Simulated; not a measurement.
# PdLu, revPBE: a self-consistent calculation at fixed positions

Program: an electronic-structure code (development build), plane waves with its own PAW datasets. The cell matches entry 1523057 of the Crystallography Open Database, at 0.970 times its volume per atom.

## Input

Lengths are in Å, energies in eV and positions fractional. Keys for the starting density, mixing and convergence are left out.

```yaml
crystal:
  lattice:
    - [3.3879122, 0.0, 0.0]
    - [0.0, 3.3879122, 0.0]
    - [0.0, 0.0, 3.3879122]
  atoms:
    - { symbol: Pd, position: [0.5, 0.5, 0.5] }
    - { symbol: Lu, position: [0.0, 0.0, 0.0] }
kpoints:
  mp_grid: { grid: [5, 5, 5], shift: [0.5, 0.5, 0.5] }
magnetization:
  spin_polarized: false
scf:
  occupations: { method: fermi_dirac }
  lower_state_search: "off"
hamiltonian:
  pseudopotentials: { kind: paw }
  xc: revpbe
basis:
  ecutwfc: 420
```

## Result

- Free energy: -21721.4246 eV per cell, -10860.7123 eV per atom (its zero depends on the PAW datasets)
- Energy extrapolated to zero smearing: -21721.4223 eV per cell
- Valence electrons: 43
- k-points at the start of the run: 10
- Spin: not polarised

Electrons near each atom are the smooth valence density's integral over a sphere (radii in Å: Pd 1.40, Lu 1.40). The spheres may overlap, only waves up to 11 Å⁻¹ are summed, and the values aren't ionic charges.

| Atom | Electrons |
|---|---|
| Pd 1 | 17.36 |
| Lu 2 | 22.97 |

Long-wave Fourier components of the smooth valence density, as its integral over the cell times exp(-iG·r), in electrons:

| h k l | d, Å | Re | Im |
|---|---|---|---|
| 0 0 1 | 3.388 | 5.57 | 0.00 |
| 0 1 0 | 3.388 | 5.57 | 0.00 |
| 1 0 0 | 3.388 | 5.57 | 0.00 |
| 0 1 1 | 2.396 | 24.1 | 0.00 |
| 0 1 -1 | 2.396 | 24.1 | 0.00 |
| 1 0 1 | 2.396 | 24.1 | 0.00 |
| 1 0 -1 | 2.396 | 24.1 | 0.00 |
| 1 1 0 | 2.396 | 24.1 | 0.00 |
| 1 -1 0 | 2.396 | 24.1 | 0.00 |
| 1 1 1 | 1.956 | 5.26 | 0.00 |
| 1 1 -1 | 1.956 | 5.26 | 0.00 |
| 1 -1 1 | 1.956 | 5.26 | 0.00 |
| 1 -1 -1 | 1.956 | 5.26 | 0.00 |
| 0 0 2 | 1.694 | 15.8 | 0.00 |

This state isn't known to be the ground state.
